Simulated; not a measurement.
# Cd4As3Cs, a composed functional: a self-consistent calculation at fixed positions

Program: an electronic-structure code (development build), plane waves with its own PAW datasets. The cell is a known structure type with other elements put in, at an estimated volume. It was generated, and needn't be a real material.

## Input

Lengths are in Å, energies in eV and positions fractional. Keys for the starting density, mixing and convergence are left out.

```yaml
crystal:
  lattice:
    - [2.271918, 3.935072, 0.0]
    - [-2.271918, 3.935072, 0.0]
    - [0.0, -2.623381, 12.163915]
  atoms:
    - { symbol: Cd, position: [0.08918, 0.08918, 0.26754] }
    - { symbol: Cd, position: [0.91082, 0.91082, 0.73246] }
    - { symbol: Cd, position: [0.30141, 0.30141, 0.90423] }
    - { symbol: Cd, position: [0.69859, 0.69859, 0.09577] }
    - { symbol: As, position: [0.22775, 0.22775, 0.68325] }
    - { symbol: As, position: [0.77225, 0.77225, 0.31675] }
    - { symbol: As, position: [0.0, 0.0, 0.0] }
    - { symbol: Cs, position: [0.5, 0.5, 0.5] }
kpoints:
  mp_grid: { grid: [5, 5, 2], shift: [0.5, 0.5, 0.5] }
magnetization:
  spin_polarized: false
scf:
  occupations: { method: fermi_dirac }
  lower_state_search: "off"
hamiltonian:
  pseudopotentials: { kind: paw }
  xc: { exchange: r2scan, correlation: pbesol }
basis:
  ecutwfc: 500
```

## Result

- Free energy: -53417.2654 eV per cell, -6677.1582 eV per atom (its zero depends on the PAW datasets)
- Energy extrapolated to zero smearing: -53417.2649 eV per cell
- Valence electrons: 134
- k-points at the start of the run: 15
- Spin: not polarised

Electrons near each atom are the smooth valence density's integral over a sphere (radii in Å: Cd 1.40, As 1.40, Cs 1.40). The spheres may overlap, only waves up to 11 Å⁻¹ are summed, and the values aren't ionic charges.

| Atom | Electrons |
|---|---|
| Cd 1 | 18.71 |
| Cd 2 | 18.71 |
| Cd 3 | 18.64 |
| Cd 4 | 18.64 |
| As 5 | 14.15 |
| As 6 | 14.15 |
| As 7 | 14.06 |
| Cs 8 | 6.73 |

Long-wave Fourier components of the smooth valence density, as its integral over the cell times exp(-iG·r), in electrons:

| h k l | d, Å | Re | Im |
|---|---|---|---|
| 0 0 1 | 12.164 | 22.1 | 0.00 |
| 0 0 2 | 6.082 | -20.1 | 0.00 |
| 0 0 3 | 4.055 | 32.9 | 0.00 |
| 1 0 0 | 3.912 | 26.9 | 0.00 |
| 0 1 0 | 3.912 | 26.9 | 0.00 |
| 1 1 -1 | 3.912 | 26.9 | 0.00 |
| 1 0 -1 | 3.847 | -17.5 | 0.00 |
| 0 1 -1 | 3.847 | -17.5 | 0.00 |
| 1 1 0 | 3.847 | -17.5 | 0.00 |
| 1 0 1 | 3.613 | 24.2 | 0.00 |
| 0 1 1 | 3.613 | 24.2 | 0.00 |
| 1 1 -2 | 3.613 | 24.2 | 0.00 |
| 1 0 -2 | 3.464 | -35.5 | 0.00 |
| 0 1 -2 | 3.464 | -35.5 | 0.00 |

This state isn't known to be the ground state.
